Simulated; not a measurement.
# Ga2N2, PBE: a self-consistent calculation at fixed positions

Program: an electronic-structure code (development build), plane waves with its own PAW datasets. The cell is strained, with displaced atoms. It was generated, and needn't be a real material.

## Input

Lengths are in Å, energies in eV and positions fractional. Keys for the starting density, mixing and convergence are left out.

```yaml
crystal:
  lattice:
    - [3.058742, -0.014393, 0.001234]
    - [-1.541836, 2.678999, -0.01207]
    - [0.00201, -0.021544, 5.084183]
  atoms:
    - { symbol: Ga, position: [0.668719, 0.319427, 0.995245] }
    - { symbol: Ga, position: [0.345752, 0.662834, 0.487527] }
    - { symbol: "N", position: [0.666792, 0.334658, 0.367166] }
    - { symbol: "N", position: [0.317784, 0.673014, 0.888819] }
kpoints:
  mp_grid: { grid: [7, 7, 4], shift: [0.5, 0.5, 0.0] }
magnetization:
  spin_polarized: false
scf:
  occupations: { method: fermi_dirac }
  lower_state_search: "off"
hamiltonian:
  pseudopotentials: { kind: paw }
  xc: pbe
basis:
  ecutwfc: 420
```

## Result

- Free energy: -8335.1114 eV per cell, -2083.7779 eV per atom (its zero depends on the PAW datasets)
- Energy extrapolated to zero smearing: -8335.1114 eV per cell
- Valence electrons: 36
- k-points at the start of the run: 99
- Spin: not polarised

Electrons near each atom are the smooth valence density's integral over a sphere (radii in Å: Ga 1.40, N 1.02). The spheres may overlap, only waves up to 11 Å⁻¹ are summed, and the values aren't ionic charges.

| Atom | Electrons |
|---|---|
| Ga 1 | 13.62 |
| Ga 2 | 13.26 |
| N 3 | 5.18 |
| N 4 | 5.17 |

Long-wave Fourier components of the smooth valence density, as its integral over the cell times exp(-iG·r), in electrons:

| h k l | d, Å | Re | Im |
|---|---|---|---|
| 0 0 1 | 5.084 | 0.47 | -0.97 |
| 0 1 0 | 2.672 | -11.1 | -0.37 |
| 1 -1 0 | 2.665 | -12.0 | 0.58 |
| 1 0 0 | 2.644 | -11.8 | 0.26 |
| 0 0 2 | 2.542 | 16.6 | 7.80 |
| 0 1 -1 | 2.373 | 3.34 | -10.8 |
| 1 -1 1 | 2.365 | -4.20 | -10.2 |
| 0 1 1 | 2.357 | -1.88 | -9.90 |
| 1 -1 -1 | 2.356 | 0.66 | -10.3 |
| 1 0 -1 | 2.349 | -2.02 | 9.25 |
| 1 0 1 | 2.342 | 3.29 | 10.3 |
| 0 1 -2 | 1.849 | -5.67 | 2.45 |
| 1 -1 2 | 1.844 | -7.04 | -1.58 |
| 1 0 -2 | 1.836 | -7.45 | 2.27 |

This state isn't known to be the ground state.
